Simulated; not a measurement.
# Na6In2, a composed functional: a self-consistent calculation at fixed positions

Program: an electronic-structure code (development build), plane waves with its own PAW datasets. The cell is a known structure type with other elements put in, at an estimated volume. It was generated, and needn't be a real material.

## Input

Lengths are in Å, energies in eV and positions fractional. Keys for the starting density, mixing and convergence are left out.

```yaml
crystal:
  lattice:
    - [1.655009, -5.178025, 0.0]
    - [0.0, 2.853498, -4.626934]
    - [7.27274, 5.178025, 0.0]
  atoms:
    - { symbol: Na, position: [0.8333, 0.75, 0.75] }
    - { symbol: Na, position: [0.25, 0.3333, 0.75] }
    - { symbol: Na, position: [0.6667, 0.1667, 0.75] }
    - { symbol: Na, position: [0.1667, 0.25, 0.25] }
    - { symbol: Na, position: [0.75, 0.6667, 0.25] }
    - { symbol: Na, position: [0.3333, 0.8333, 0.25] }
    - { symbol: In, position: [0.0, 0.0, 0.0] }
    - { symbol: In, position: [0.5, 0.5, 0.5] }
kpoints:
  mp_grid: { grid: [4, 4, 2], shift: [0.0, 0.0, 0.0] }
magnetization:
  spin_polarized: false
scf:
  occupations: { method: fermi_dirac, width: 0.0406 }
  lower_state_search: "off"
hamiltonian:
  pseudopotentials: { kind: paw }
  xc: { exchange: { b88: 0.73, rpw86: 0.27 }, correlation: pbesol }
basis:
  ecutwfc: 420
```

## Result

- Free energy: -20215.5681 eV per cell, -2526.9460 eV per atom (its zero depends on the PAW datasets)
- Energy extrapolated to zero smearing: -20215.5454 eV per cell
- Valence electrons: 80
- k-points at the start of the run: 14
- Spin: not polarised

Electrons near each atom are the smooth valence density's integral over a sphere (radii in Å: Na 1.40, In 1.40). The spheres may overlap, only waves up to 11 Å⁻¹ are summed, and the values aren't ionic charges.

| Atom | Electrons |
|---|---|
| Na 1 | 8.52 |
| Na 2 | 8.52 |
| Na 3 | 8.52 |
| Na 4 | 8.52 |
| Na 5 | 8.52 |
| Na 6 | 8.52 |
| In 7 | 11.66 |
| In 8 | 11.66 |

Long-wave Fourier components of the smooth valence density, as its integral over the cell times exp(-iG·r), in electrons:

| h k l | d, Å | Re | Im |
|---|---|---|---|
| 0 1 1 | 4.407 | 30.9 | 0.00 |
| 1 0 -1 | 4.407 | 30.9 | 0.00 |
| 1 -1 0 | 4.407 | 30.9 | 0.00 |
| 0 0 2 | 4.179 | -25.2 | 0.00 |
| 1 -1 -2 | 3.764 | 7.50 | 0.00 |
| 0 1 -1 | 3.764 | 7.46 | 0.00 |
| 1 0 1 | 3.764 | 7.46 | 0.00 |
| 1 1 0 | 2.718 | -1.79 | 0.00 |
| 1 -2 -1 | 2.718 | -1.78 | 0.00 |
| 2 -1 -1 | 2.718 | -1.78 | 0.00 |
| 0 1 3 | 2.609 | 3.53 | 0.00 |
| 1 0 -3 | 2.609 | 3.53 | 0.00 |
| 1 -1 2 | 2.609 | 3.50 | 0.00 |
| 1 1 -1 | 2.585 | 23.2 | 0.00 |

This state isn't known to be the ground state.
